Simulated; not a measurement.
# SbHfAg, PBEsol: a self-consistent calculation at fixed positions

Program: an electronic-structure code (development build), plane waves with its own PAW datasets. The cell is a known structure type with other elements put in, then strained and with its atoms displaced. It was generated, and needn't be a real material.

## Input

Lengths are in Å, energies in eV and positions fractional. Keys for the starting density, mixing and convergence are left out.

```yaml
crystal:
  lattice:
    - [0.04107, 3.371251, 3.427314]
    - [3.367089, 0.016401, 3.451983]
    - [3.371725, 3.400556, 0.011765]
  atoms:
    - { symbol: Sb, position: [0.534912, 0.447502, 0.5384] }
    - { symbol: Hf, position: [0.981858, 0.972118, 0.996052] }
    - { symbol: Ag, position: [0.253619, 0.274372, 0.244849] }
kpoints:
  mp_grid: { grid: [5, 5, 5], shift: [0.0, 0.5, 0.5] }
magnetization:
  spin_polarized: false
scf:
  occupations: { method: fermi_dirac }
  lower_state_search: "off"
hamiltonian:
  pseudopotentials: { kind: paw }
  xc: pbesol
basis:
  ecutwfc: 420
```

## Result

- Free energy: -29527.2192 eV per cell, -9842.4064 eV per atom (its zero depends on the PAW datasets)
- Energy extrapolated to zero smearing: -29527.1630 eV per cell
- Valence electrons: 60
- k-points at the start of the run: 63
- Spin: not polarised

Electrons near each atom are the smooth valence density's integral over a sphere (radii in Å: Sb 1.40, Hf 1.40, Ag 1.40). The spheres may overlap, only waves up to 11 Å⁻¹ are summed, and the values aren't ionic charges.

| Atom | Electrons |
|---|---|
| Sb 1 | 13.09 |
| Hf 2 | 23.74 |
| Ag 3 | 18.26 |

Long-wave Fourier components of the smooth valence density, as its integral over the cell times exp(-iG·r), in electrons:

| h k l | d, Å | Re | Im |
|---|---|---|---|
| 1 1 1 | 3.937 | 10.5 | 22.3 |
| 0 0 1 | 3.919 | 10.1 | -11.6 |
| 0 1 0 | 3.911 | 7.29 | -14.5 |
| 1 0 0 | 3.873 | 9.04 | -10.0 |
| 1 1 0 | 3.434 | 14.1 | 8.87 |
| 1 0 1 | 3.377 | 13.4 | -1.82 |
| 0 1 1 | 3.349 | 14.2 | 6.18 |
| 0 1 -1 | 2.413 | 30.8 | 4.14 |
| 1 2 1 | 2.410 | 30.0 | 5.29 |
| 2 1 1 | 2.403 | 30.3 | 1.92 |
| 1 1 2 | 2.394 | 30.7 | 1.13 |
| 1 0 -1 | 2.384 | 31.8 | 0.88 |
| 1 -1 0 | 2.362 | 30.4 | -3.20 |
| 2 2 1 | 2.069 | 1.59 | -0.82 |

This state isn't known to be the ground state.
